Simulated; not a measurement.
# Ni2, a composed functional: a self-consistent calculation at fixed positions

Program: an electronic-structure code (development build), plane waves with its own PAW datasets. The cell is a known structure type with other elements put in, then strained and with its atoms displaced. It was generated, and needn't be a real material.

## Input

Lengths are in Å, energies in eV and positions fractional. Keys for the starting density, mixing and convergence are left out.

```yaml
crystal:
  lattice:
    - [2.708832, 0.003255, -0.012019]
    - [0.003255, 2.629977, -0.008112]
    - [-0.013475, -0.009095, 3.008999]
  atoms:
    - { symbol: Ni, position: [0.024692, 0.037424, 0.018204] }
    - { symbol: Ni, position: [0.453292, 0.359612, 0.446931] }
kpoints:
  mp_grid: { grid: [7, 7, 6], shift: [0.5, 0.0, 0.5] }
magnetization:
  spin_polarized: false
scf:
  occupations: { method: gaussian, width: 0.1119 }
  lower_state_search: "off"
hamiltonian:
  pseudopotentials: { kind: paw }
  xc: { exchange: { rpbe: 0.82, rpw86: 0.18 }, correlation: pbesol }
basis:
  ecutwfc: 420
```

## Result

- Free energy: -11706.0413 eV per cell, -5853.0206 eV per atom (its zero depends on the PAW datasets)
- Energy extrapolated to zero smearing: -11706.0296 eV per cell
- Valence electrons: 36
- k-points at the start of the run: 147
- Spin: not polarised

Electrons near each atom are the smooth valence density's integral over a sphere (radii in Å: Ni 1.38). The spheres may overlap, only waves up to 11 Å⁻¹ are summed, and the values aren't ionic charges.

| Atom | Electrons |
|---|---|
| Ni 1 | 18.48 |
| Ni 2 | 18.48 |

Long-wave Fourier components of the smooth valence density, as its integral over the cell times exp(-iG·r), in electrons:

| h k l | d, Å | Re | Im |
|---|---|---|---|
| 0 0 1 | 3.009 | 0.67 | -6.05 |
| 1 0 0 | 2.709 | 0.40 | -5.75 |
| 0 1 0 | 2.630 | 4.29 | -12.8 |
| 1 0 -1 | 2.022 | 21.1 | -0.85 |
| 1 0 1 | 2.004 | 18.6 | 3.36 |
| 0 1 -1 | 1.986 | 19.2 | 4.16 |
| 0 1 1 | 1.974 | 13.3 | 6.15 |
| 1 1 0 | 1.889 | 13.0 | 5.39 |
| 1 -1 0 | 1.885 | 18.2 | -4.72 |
| 1 1 -1 | 1.608 | 2.51 | -8.63 |
| 1 -1 -1 | 1.599 | 3.18 | 8.34 |
| 1 -1 1 | 1.596 | 0.27 | 1.83 |
| 1 1 1 | 1.592 | 6.83 | -12.4 |
| 0 0 2 | 1.504 | 13.8 | 3.08 |

This state isn't known to be the ground state.
